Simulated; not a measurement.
# Si2LuPt2, PBEsol: a self-consistent calculation at fixed positions

Program: an electronic-structure code (development build), plane waves with its own PAW datasets. The cell is strained, with displaced atoms. It was generated, and needn't be a real material.

## Input

Lengths are in Å, energies in eV and positions fractional. Keys for the starting density, mixing and convergence are left out.

```yaml
crystal:
  lattice:
    - [-0.028355, 4.204121, -0.090908]
    - [4.129256, -0.028355, 0.017702]
    - [2.02897, 2.198195, -5.098927]
  atoms:
    - { symbol: Si, position: [0.381616, 0.408448, 0.256324] }
    - { symbol: Si, position: [0.6523, 0.620755, 0.714862] }
    - { symbol: Lu, position: [0.984464, 0.987246, 0.010003] }
    - { symbol: Pt, position: [0.746199, 0.217412, 0.527832] }
    - { symbol: Pt, position: [0.258948, 0.732131, 0.501396] }
kpoints:
  mp_grid: { grid: [5, 5, 4], shift: [0.5, 0.0, 0.0] }
magnetization:
  spin_polarized: false
scf:
  occupations: { method: fermi_dirac, width: 0.0124 }
  lower_state_search: "off"
hamiltonian:
  pseudopotentials: { kind: paw }
  xc: pbesol
basis:
  ecutwfc: 420
```

## Result

- Free energy: -40625.9780 eV per cell, -8125.1956 eV per atom (its zero depends on the PAW datasets)
- Energy extrapolated to zero smearing: -40625.9766 eV per cell
- Valence electrons: 69
- k-points at the start of the run: 51
- Spin: not polarised

Electrons near each atom are the smooth valence density's integral over a sphere (radii in Å: Si 1.40, Lu 1.40, Pt 1.40). The spheres may overlap, only waves up to 11 Å⁻¹ are summed, and the values aren't ionic charges.

| Atom | Electrons |
|---|---|
| Si 1 | 3.78 |
| Si 2 | 4.15 |
| Lu 3 | 22.74 |
| Pt 4 | 17.37 |
| Pt 5 | 17.40 |

Long-wave Fourier components of the smooth valence density, as its integral over the cell times exp(-iG·r), in electrons:

| h k l | d, Å | Re | Im |
|---|---|---|---|
| 0 0 1 | 5.059 | -8.92 | 1.34 |
| 1 0 1 | 3.941 | 15.9 | 0.86 |
| 0 1 0 | 3.834 | 17.6 | 2.00 |
| 1 0 0 | 3.821 | 15.8 | 2.18 |
| 0 1 1 | 3.812 | 18.4 | 0.41 |
| 1 -1 0 | 2.965 | -2.20 | 4.05 |
| 1 1 1 | 2.925 | -2.61 | 0.61 |
| 1 0 2 | 2.687 | 19.6 | -0.85 |
| 0 1 -1 | 2.622 | 14.1 | 1.45 |
| 0 1 2 | 2.602 | 14.5 | -0.55 |
| 1 -1 1 | 2.599 | 33.6 | -5.63 |
| 1 0 -1 | 2.576 | 18.6 | 2.46 |
| 1 1 2 | 2.560 | 33.3 | 0.10 |
| 0 0 2 | 2.529 | 31.5 | -5.41 |

This state isn't known to be the ground state.
